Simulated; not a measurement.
# Zr2C2As2, r2SCAN: a self-consistent calculation at fixed positions

Program: an electronic-structure code (development build), plane waves with its own PAW datasets. The cell is a known structure type with other elements put in, at an estimated volume. It was generated, and needn't be a real material.

## Input

Lengths are in Å, energies in eV and positions fractional. Keys for the starting density, mixing and convergence are left out.

```yaml
crystal:
  lattice:
    - [0.0, 3.650887, 0.0]
    - [3.650887, 0.0, 0.0]
    - [1.825443, 1.825443, -7.12408]
  atoms:
    - { symbol: Zr, position: [0.32097, 0.32097, 0.35806] }
    - { symbol: Zr, position: [0.67903, 0.67903, 0.64194] }
    - { symbol: C, position: [0.5, 0.0, 0.0] }
    - { symbol: C, position: [0.0, 0.5, 0.0] }
    - { symbol: As, position: [0.13029, 0.13029, 0.73942] }
    - { symbol: As, position: [0.86971, 0.86971, 0.26058] }
kpoints:
  mp_grid: { grid: [5, 5, 3], shift: [0.5, 0.5, 0.0] }
magnetization:
  spin_polarized: false
scf:
  occupations: { method: fermi_dirac }
  lower_state_search: "off"
hamiltonian:
  pseudopotentials: { kind: paw }
  xc: r2scan
total_charge: 2
basis:
  ecutwfc: 500
```

## Result

- Free energy: -18642.4666 eV per cell, -3107.0778 eV per atom (its zero depends on the PAW datasets)
- Energy extrapolated to zero smearing: -18642.4127 eV per cell
- Valence electrons: 60
- k-points at the start of the run: 24
- Spin: not polarised

Electrons near each atom are the smooth valence density's integral over a sphere (radii in Å: Zr 1.40, C 1.06, As 1.40). The spheres may overlap, only waves up to 11 Å⁻¹ are summed, and the values aren't ionic charges.

| Atom | Electrons |
|---|---|
| Zr 1 | 9.83 |
| Zr 2 | 9.83 |
| C 3 | 2.93 |
| C 4 | 2.93 |
| As 5 | 14.16 |
| As 6 | 14.16 |

Long-wave Fourier components of the smooth valence density, as its integral over the cell times exp(-iG·r), in electrons:

| h k l | d, Å | Re | Im |
|---|---|---|---|
| 0 0 1 | 7.124 | -7.66 | 0.00 |
| 0 0 2 | 3.562 | -19.7 | 0.00 |
| 0 1 0 | 3.537 | 9.12 | 0.00 |
| 1 0 0 | 3.537 | 9.12 | 0.00 |
| 0 1 1 | 3.537 | 9.12 | 0.00 |
| 1 0 1 | 3.537 | 9.12 | 0.00 |
| 0 1 2 | 2.894 | -4.45 | 0.00 |
| 0 1 -1 | 2.894 | -4.45 | 0.00 |
| 1 0 2 | 2.894 | -4.45 | 0.00 |
| 1 0 -1 | 2.894 | -4.45 | 0.00 |
| 1 1 1 | 2.582 | 24.0 | 0.00 |
| 1 -1 0 | 2.582 | 24.0 | 0.00 |
| 1 1 0 | 2.427 | -9.73 | 0.00 |
| 1 1 2 | 2.427 | -9.74 | 0.00 |

This state isn't known to be the ground state.
